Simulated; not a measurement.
# BeAu2Hg, a composed functional: a self-consistent calculation at fixed positions

Program: an electronic-structure code (development build), plane waves with its own PAW datasets. The cell is a known structure type with other elements put in, then strained and with its atoms displaced. It was generated, and needn't be a real material.

## Input

Lengths are in Å, energies in eV and positions fractional. Keys for the starting density, mixing and convergence are left out.

```yaml
crystal:
  lattice:
    - [0.085835, 3.102024, 3.295241]
    - [3.377962, -0.053534, 3.43461]
    - [3.292097, 3.155527, 0.032331]
  atoms:
    - { symbol: Be, position: [0.508998, 0.485044, 0.476869] }
    - { symbol: Au, position: [0.231969, 0.244837, 0.30034] }
    - { symbol: Au, position: [0.810238, 0.712042, 0.691698] }
    - { symbol: Hg, position: [0.979778, 0.003163, 0.9983] }
kpoints:
  mp_grid: { grid: [5, 5, 5], shift: [0.0, 0.5, 0.0] }
magnetization:
  spin_polarized: false
scf:
  occupations: { method: fermi_dirac }
  lower_state_search: "off"
hamiltonian:
  pseudopotentials: { kind: paw }
  xc: { exchange: slater, correlation: lda }
basis:
  ecutwfc: 420
```

## Result

- Free energy: -39339.5432 eV per cell, -9834.8858 eV per atom (its zero depends on the PAW datasets)
- Energy extrapolated to zero smearing: -39339.5250 eV per cell
- Valence electrons: 60
- k-points at the start of the run: 63
- Spin: not polarised

Electrons near each atom are the smooth valence density's integral over a sphere (radii in Å: Be 1.31, Au 1.40, Hg 1.40). The spheres may overlap, only waves up to 11 Å⁻¹ are summed, and the values aren't ionic charges.

| Atom | Electrons |
|---|---|
| Be 1 | 1.37 |
| Au 2 | 17.88 |
| Au 3 | 17.88 |
| Hg 4 | 18.76 |

Long-wave Fourier components of the smooth valence density, as its integral over the cell times exp(-iG·r), in electrons:

| h k l | d, Å | Re | Im |
|---|---|---|---|
| 0 1 0 | 3.871 | 11.2 | -0.76 |
| 1 1 1 | 3.787 | 19.2 | 1.72 |
| 0 0 1 | 3.744 | 4.57 | -0.19 |
| 1 0 0 | 3.662 | 20.1 | 0.97 |
| 1 1 0 | 3.344 | -11.2 | 1.42 |
| 0 1 1 | 3.289 | -8.53 | -3.63 |
| 1 0 1 | 3.154 | -10.8 | 4.47 |
| 1 2 1 | 2.408 | 27.4 | 3.88 |
| 0 1 -1 | 2.333 | 26.8 | 1.60 |
| 1 0 -1 | 2.287 | 23.5 | -1.17 |
| 1 1 2 | 2.278 | 24.0 | 2.01 |
| 1 -1 0 | 2.275 | 24.8 | -2.90 |
| 2 1 1 | 2.258 | 25.8 | 0.48 |
| 1 2 0 | 2.051 | 7.40 | 0.61 |

This state isn't known to be the ground state.
